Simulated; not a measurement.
# Rh4Ti4As4, PBE: a self-consistent calculation at fixed positions

Program: an electronic-structure code (development build), plane waves with its own PAW datasets. The cell is strained, with displaced atoms. It was generated, and needn't be a real material.

## Input

Lengths are in Å, energies in eV and positions fractional. Keys for the starting density, mixing and convergence are left out.

```yaml
crystal:
  lattice:
    - [6.381419, -0.049511, 0.020029]
    - [-0.029828, 3.840335, 0.028477]
    - [0.023361, 0.055134, 7.403688]
  atoms:
    - { symbol: Rh, position: [0.875782, 0.252784, 0.041678] }
    - { symbol: Rh, position: [0.65668, 0.775074, 0.554386] }
    - { symbol: Rh, position: [0.33527, 0.281031, 0.445552] }
    - { symbol: Rh, position: [0.143083, 0.765579, 0.962124] }
    - { symbol: Ti, position: [0.957563, 0.274682, 0.699804] }
    - { symbol: Ti, position: [0.540238, 0.741531, 0.215112] }
    - { symbol: Ti, position: [0.463729, 0.225959, 0.811659] }
    - { symbol: Ti, position: [0.0282, 0.759835, 0.320957] }
    - { symbol: As, position: [0.243752, 0.272563, 0.138673] }
    - { symbol: As, position: [0.252453, 0.731393, 0.626501] }
    - { symbol: As, position: [0.731256, 0.276198, 0.380524] }
    - { symbol: As, position: [0.762698, 0.809963, 0.840479] }
kpoints:
  mp_grid: { grid: [3, 5, 3], shift: [0.5, 0.5, 0.0] }
magnetization:
  spin_polarized: false
scf:
  occupations: { method: fermi_dirac }
  lower_state_search: "off"
hamiltonian:
  pseudopotentials: { kind: paw }
  xc: pbe
basis:
  ecutwfc: 420
```

## Result

- Free energy: -55042.9125 eV per cell, -4586.9094 eV per atom (its zero depends on the PAW datasets)
- Energy extrapolated to zero smearing: -55042.8010 eV per cell
- Valence electrons: 176
- k-points at the start of the run: 23
- Spin: not polarised

Electrons near each atom are the smooth valence density's integral over a sphere (radii in Å: Rh 1.40, Ti 1.40, As 1.40). The spheres may overlap, only waves up to 11 Å⁻¹ are summed, and the values aren't ionic charges.

| Atom | Electrons |
|---|---|
| Rh 1 | 16.56 |
| Rh 2 | 16.84 |
| Rh 3 | 16.72 |
| Rh 4 | 16.61 |
| Ti 5 | 11.10 |
| Ti 6 | 10.92 |
| Ti 7 | 10.85 |
| Ti 8 | 10.92 |
| As 9 | 14.73 |
| As 10 | 14.63 |
| As 11 | 14.69 |
| As 12 | 14.82 |

Long-wave Fourier components of the smooth valence density, as the integral over the cell of the density times exp(-iG·r), in electrons:

| h k l | d, Å | Re | Im |
|---|---|---|---|
| 0 0 1 | 7.403 | -4.19 | 1.13 |
| 1 0 0 | 6.381 | 4.03 | -0.56 |
| 1 0 1 | 4.849 | 16.7 | -1.49 |
| 1 0 -1 | 4.818 | 26.9 | -4.12 |
| 0 1 0 | 3.840 | -0.04 | -0.43 |
| 0 0 2 | 3.701 | 9.24 | 2.52 |
| 0 1 1 | 3.429 | -10.2 | 3.04 |
| 0 1 -1 | 3.388 | 20.7 | -10.0 |
| 1 -1 0 | 3.313 | 1.52 | 6.57 |
| 1 1 0 | 3.268 | -2.04 | 6.62 |
| 1 0 2 | 3.211 | -11.5 | -6.02 |
| 1 0 -2 | 3.193 | 20.9 | -2.41 |
| 2 0 0 | 3.190 | -26.3 | -0.55 |
| 1 -1 -1 | 3.035 | -1.16 | 4.58 |

This state isn't known to be the ground state.
